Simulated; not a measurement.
# PdNiF2, a composed functional: a self-consistent calculation at fixed positions

Program: an electronic-structure code (development build), plane waves with its own PAW datasets. The cell is a known structure type with other elements put in, then strained and with its atoms displaced. It was generated, and needn't be a real material.

## Input

Lengths are in Å, energies in eV and positions fractional. Keys for the starting density, mixing and convergence are left out.

```yaml
crystal:
  lattice:
    - [1.57489, 2.66811, 0.035387]
    - [-1.400407, 2.567373, 0.018623]
    - [-0.023042, -1.679837, 6.177851]
  atoms:
    - { symbol: Pd, position: [0.951747, 0.974347, 0.983618], spin: 1.0 }
    - { symbol: Ni, position: [0.528112, 0.437286, 0.476965], spin: 2.0 }
    - { symbol: F, position: [0.129722, 0.113857, 0.359201] }
    - { symbol: F, position: [0.858145, 0.933273, 0.65641] }
kpoints:
  mp_grid: { grid: [4, 4, 2], shift: [0, 0, 0] }
magnetization:
  spin_polarized: true
scf:
  occupations: { method: cold, width: 0.0217 }
  lower_state_search: full
hamiltonian:
  pseudopotentials: { kind: paw }
  xc: { preset: r2scan0, exx: 0.306 }
basis:
  ecutwfc: 500
```

## Result

The hybrid ran on the mesh above. Its free energy and density were then corrected to a 7×7×3 mesh, by adding the change that an r2SCAN run showed between the two meshes.

- Free energy: -14444.5584 eV per cell, -3611.1396 eV per atom (its zero depends on the PAW datasets)
- Valence electrons: 50
- k-points at the start of the run: 20
- Spin: collinear
- Total spin moment of the cell: about 1.2 μB

Electrons near each atom are the smooth valence density's integral over a sphere (radii in Å: Pd 1.40, Ni 1.38, F 0.96). The spheres may overlap, only waves up to 11 Å⁻¹ are summed, and the values aren't ionic charges. The spin moments are the program's own, from other spheres that don't overlap.

| Atom | Electrons | Spin moment, μB |
|---|---|---|
| Pd 1 | 17.17 | -0.63 |
| Ni 2 | 18.27 | 1.70 |
| F 3 | 6.90 | 0.05 |
| F 4 | 6.88 | 0.04 |

Long-wave Fourier components of the smooth valence density, as its integral over the cell times exp(-iG·r), in electrons:

| h k l | d, Å | Re | Im |
|---|---|---|---|
| 0 0 1 | 6.195 | -8.00 | -0.33 |
| 0 0 2 | 3.097 | 21.7 | 6.63 |
| 1 0 0 | 2.640 | 4.12 | 5.58 |
| 1 1 -1 | 2.580 | 4.07 | 2.25 |
| 1 0 -1 | 2.544 | 23.6 | -1.75 |
| 1 1 0 | 2.529 | 22.4 | 6.96 |
| 0 1 0 | 2.489 | 6.53 | -4.36 |
| 0 1 -1 | 2.423 | 20.5 | 3.60 |
| 1 0 1 | 2.328 | 10.9 | 3.33 |
| 1 1 -2 | 2.258 | 11.0 | 1.53 |
| 0 1 1 | 2.210 | 9.87 | 9.72 |
| 1 1 1 | 2.158 | -11.0 | 1.72 |
| 1 0 -2 | 2.143 | -9.51 | 4.73 |
| 0 1 -2 | 2.080 | -9.18 | -1.17 |

This state isn't known to be the ground state.
